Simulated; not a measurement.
# S4Ga4I4, PBE: a self-consistent calculation at fixed positions

Program: an electronic-structure code (development build), plane waves with its own PAW datasets. The cell is a known structure type with other elements put in, then strained and with its atoms displaced. It was generated, and needn't be a real material.

## Input

Lengths are in Å, energies in eV and positions fractional. Keys for the starting density, mixing and convergence are left out.

```yaml
crystal:
  lattice:
    - [8.070369, -0.136516, 0.078035]
    - [-0.162313, 9.735002, 0.122677]
    - [0.037552, 0.049652, 3.835015]
  atoms:
    - { symbol: S, position: [0.867566, 0.071279, 0.220767] }
    - { symbol: S, position: [0.170439, 0.956658, 0.791881] }
    - { symbol: S, position: [0.338802, 0.4429, 0.274112] }
    - { symbol: S, position: [0.65832, 0.559788, 0.754703] }
    - { symbol: Ga, position: [0.126473, 0.123533, 0.234379] }
    - { symbol: Ga, position: [0.843789, 0.886086, 0.73455] }
    - { symbol: Ga, position: [0.639789, 0.410792, 0.260941] }
    - { symbol: Ga, position: [0.375052, 0.618323, 0.688604] }
    - { symbol: I, position: [0.511632, 0.813475, 0.253513] }
    - { symbol: I, position: [0.522068, 0.198177, 0.804033] }
    - { symbol: I, position: [0.991347, 0.679766, 0.267072] }
    - { symbol: I, position: [0.967474, 0.330371, 0.592956] }
kpoints:
  mp_grid: { grid: [3, 2, 5], shift: [0.0, 0.5, 0.0] }
magnetization:
  spin_polarized: false
scf:
  occupations: { method: fermi_dirac }
  lower_state_search: "off"
hamiltonian:
  pseudopotentials: { kind: paw }
  xc: pbe
basis:
  ecutwfc: 420
```

## Result

- Free energy: -48792.3341 eV per cell, -4066.0278 eV per atom (its zero depends on the PAW datasets)
- Energy extrapolated to zero smearing: -48792.2445 eV per cell
- Valence electrons: 144
- k-points at the start of the run: 15
- Spin: not polarised

Electrons near each atom are the smooth valence density's integral over a sphere (radii in Å: S 1.32, Ga 1.40, I 1.40). The spheres may overlap, only waves up to 11 Å⁻¹ are summed, and the values aren't ionic charges.

| Atom | Electrons |
|---|---|
| S 1 | 5.34 |
| S 2 | 5.15 |
| S 3 | 5.22 |
| S 4 | 5.34 |
| Ga 5 | 12.04 |
| Ga 6 | 11.62 |
| Ga 7 | 11.90 |
| Ga 8 | 11.86 |
| I 9 | 15.05 |
| I 10 | 15.03 |
| I 11 | 15.02 |
| I 12 | 15.03 |

Long-wave Fourier components of the smooth valence density, as its integral over the cell times exp(-iG·r), in electrons:

| h k l | d, Å | Re | Im |
|---|---|---|---|
| 0 1 0 | 9.728 | -4.66 | 0.49 |
| 1 0 0 | 8.066 | -0.84 | 8.69 |
| 1 -1 0 | 6.316 | 8.88 | 1.21 |
| 1 1 0 | 6.108 | 10.4 | -4.57 |
| 0 2 0 | 4.864 | -15.7 | 0.04 |
| 1 -2 0 | 4.229 | 24.9 | 0.67 |
| 1 2 0 | 4.104 | -21.3 | -3.17 |
| 2 0 0 | 4.033 | 36.5 | 1.05 |
| 0 0 1 | 3.833 | -10.9 | -6.75 |
| 2 -1 0 | 3.771 | 16.0 | -2.80 |
| 2 1 0 | 3.682 | -21.7 | -3.96 |
| 0 1 1 | 3.599 | 19.2 | 3.18 |
| 0 1 -1 | 3.535 | 3.59 | -2.77 |
| 1 0 1 | 3.490 | -12.6 | -7.45 |

This state isn't known to be the ground state.
